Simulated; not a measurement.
# Bi4Fe2Mo2O12, r2SCAN: a self-consistent calculation at fixed positions

Program: an electronic-structure code (development build), plane waves with its own PAW datasets. The cell is a slab in vacuum. It was generated, and needn't be a real material.

## Input

Lengths are in Å, energies in eV and positions fractional. Keys for the starting density, mixing and convergence are left out.

```yaml
crystal:
  lattice:
    - [5.609341, 0.0, 0.0]
    - [2.698606, 4.959796, 0.0]
    - [0.0, 0.0, 24.9462258]
  atoms:
    - { symbol: Bi, position: [0.472868, 0.474338, 0.43538248] }
    - { symbol: Bi, position: [0.839341, 0.824892, 0.61521084] }
    - { symbol: Bi, position: [0.79765, 0.797622, 0.34073291] }
    - { symbol: Bi, position: [0.148273, 0.158128, 0.52315144] }
    - { symbol: Fe, position: [0.816073, 0.818473, 0.47978156], spin: 4.0 }
    - { symbol: Fe, position: [0.165165, 0.177549, 0.6592671], spin: 4.0 }
    - { symbol: Mo, position: [0.129694, 0.143459, 0.3896967], spin: 2.0 }
    - { symbol: Mo, position: [0.494551, 0.49396, 0.5693252], spin: 2.0 }
    - { symbol: O, position: [0.969298, 0.474934, 0.43176091] }
    - { symbol: O, position: [0.340504, 0.821351, 0.61301674] }
    - { symbol: O, position: [0.464568, 0.976518, 0.43101836] }
    - { symbol: O, position: [0.820676, 0.349588, 0.61433699] }
    - { symbol: O, position: [0.293089, 0.801672, 0.34428883] }
    - { symbol: O, position: [0.648437, 0.15816, 0.52655929] }
    - { symbol: O, position: [0.801188, 0.289335, 0.3449774] }
    - { symbol: O, position: [0.163331, 0.645004, 0.52566794] }
    - { symbol: O, position: [0.291643, 0.302521, 0.34454121] }
    - { symbol: O, position: [0.648537, 0.650942, 0.52462414] }
    - { symbol: O, position: [0.979601, 0.973332, 0.43153333] }
    - { symbol: O, position: [0.334859, 0.340944, 0.61519042] }
kpoints:
  mp_grid: { grid: [4, 4, 1], shift: [0.5, 0.0, 0.0] }
magnetization:
  spin_polarized: true
scf:
  occupations: { method: gaussian, width: 0.1337 }
hamiltonian:
  pseudopotentials: { kind: paw }
  xc: r2scan
efield:
  axis: 3
  dipole_correction: true
  amplitude: -0.155
basis:
  ecutwfc: 500
```

## Result

- Free energy: -75363.4468 eV per cell, -3768.1723 eV per atom (its zero depends on the PAW datasets)
- Energy extrapolated to zero smearing: -75363.4112 eV per cell
- Valence electrons: 192
- k-points at the start of the run: 8
- Spin: collinear
- Total spin moment of the cell: about 7.4 μB

Electrons near each atom are the smooth valence density's integral over a sphere (radii in Å: Bi 1.40, Fe 1.40, Mo 1.40, O 0.95). The spheres may overlap, only waves up to 11 Å⁻¹ are summed, and the values aren't ionic charges. The spin moments are the program's own, from other spheres that don't overlap.

| Atom | Electrons | Spin moment, μB |
|---|---|---|
| Bi 1 | 12.35 | -0.02 |
| Bi 2 | 12.50 | -0.12 |
| Bi 3 | 12.33 | 0.16 |
| Bi 4 | 12.40 | -0.01 |
| Fe 5 | 15.78 | 3.65 |
| Fe 6 | 15.24 | 3.18 |
| Mo 7 | 13.58 | -0.06 |
| Mo 8 | 13.69 | -0.46 |
| O 9 | 5.72 | 0.07 |
| O 10 | 5.67 | 0.08 |
| O 11 | 5.71 | 0.07 |
| O 12 | 5.68 | 0.09 |
| O 13 | 5.54 | 0.01 |
| O 14 | 5.70 | 0.07 |
| O 15 | 5.57 | 0.00 |
| O 16 | 5.71 | 0.07 |
| O 17 | 5.59 | 0.01 |
| O 18 | 5.78 | 0.08 |
| O 19 | 5.79 | 0.09 |
| O 20 | 5.73 | 0.10 |

Long-wave Fourier components of the smooth valence density, as its integral over the cell times exp(-iG·r), in electrons:

| h k l | d, Å | Re | Im |
|---|---|---|---|
| 0 0 1 | 24.946 | -152 | -5.67 |
| 0 0 2 | 12.473 | 63.0 | 4.42 |
| 0 0 3 | 8.315 | 14.4 | 2.31 |
| 0 0 4 | 6.237 | -37.9 | -6.11 |
| 0 0 5 | 4.989 | 14.4 | 1.20 |
| 0 1 0 | 4.960 | 7.73 | -3.46 |
| 1 0 0 | 4.927 | 11.2 | -3.22 |
| 0 1 1 | 4.865 | 4.14 | -2.82 |
| 0 1 -1 | 4.865 | -11.3 | 2.51 |
| 1 1 0 | 4.838 | -10.7 | -6.57 |
| 1 0 1 | 4.834 | 1.70 | -1.78 |
| 1 0 -1 | 4.834 | -13.7 | 1.21 |
| 1 1 1 | 4.749 | 9.75 | 2.00 |
| 1 1 -1 | 4.749 | 1.14 | 2.03 |

This state isn't known to be the ground state.
